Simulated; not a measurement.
# NaSe2F, a composed functional: a self-consistent calculation at fixed positions

Program: an electronic-structure code (development build), plane waves with its own PAW datasets. The cell is a known structure type with other elements put in, at an estimated volume. It was generated, and needn't be a real material.

## Input

Lengths are in Å, energies in eV and positions fractional. Keys for the starting density, mixing and convergence are left out.

```yaml
crystal:
  lattice:
    - [3.757342, 0.0, 0.0]
    - [-1.878671, 3.25396, 0.0]
    - [-1.878671, 1.084653, 6.587012]
  atoms:
    - { symbol: Na, position: [0.5, 0.5, 0.5] }
    - { symbol: Se, position: [0.26, 0.74, 0.78] }
    - { symbol: Se, position: [0.74, 0.26, 0.22] }
    - { symbol: F, position: [0.0, 0.0, 0.0] }
kpoints:
  mp_grid: { grid: [6, 6, 3], shift: [0.0, 0.0, 0.5] }
magnetization:
  spin_polarized: false
scf:
  occupations: { method: methfessel_paxton, width: 0.0219 }
  lower_state_search: "off"
hamiltonian:
  pseudopotentials: { kind: paw }
  xc: { exchange: r2scan, correlation: pbe }
basis:
  ecutwfc: 500
```

## Result

- Free energy: -13249.6117 eV per cell, -3312.4029 eV per atom (its zero depends on the PAW datasets)
- Energy extrapolated to zero smearing: -13249.6117 eV per cell
- Valence electrons: 48
- k-points at the start of the run: 34
- Spin: not polarised

Electrons near each atom are the smooth valence density's integral over a sphere (radii in Å: Na 1.40, Se 1.40, F 0.96). The spheres may overlap, only waves up to 11 Å⁻¹ are summed, and the values aren't ionic charges.

| Atom | Electrons |
|---|---|
| Na 1 | 8.37 |
| Se 2 | 14.58 |
| Se 3 | 14.58 |
| F 4 | 6.57 |

Long-wave Fourier components of the smooth valence density, as its integral over the cell times exp(-iG·r), in electrons:

| h k l | d, Å | Re | Im |
|---|---|---|---|
| 0 0 1 | 6.587 | 3.91 | 0.00 |
| 0 0 2 | 3.293 | -8.67 | 0.00 |
| 0 1 0 | 3.211 | -2.61 | 0.00 |
| 1 -1 -1 | 3.211 | -2.61 | 0.00 |
| 1 0 0 | 3.211 | -2.61 | 0.00 |
| 0 1 1 | 3.091 | -9.54 | 0.00 |
| 1 0 -1 | 3.091 | -9.54 | 0.00 |
| 1 -1 0 | 3.091 | -9.55 | 0.00 |
| 0 1 -1 | 2.717 | 31.0 | 0.00 |
| 1 -1 -2 | 2.717 | 31.0 | 0.00 |
| 1 0 1 | 2.717 | 31.0 | 0.00 |
| 0 1 2 | 2.512 | -7.05 | 0.00 |
| 1 0 -2 | 2.512 | -7.05 | 0.00 |
| 1 -1 1 | 2.512 | -7.05 | 0.00 |

This state isn't known to be the ground state.
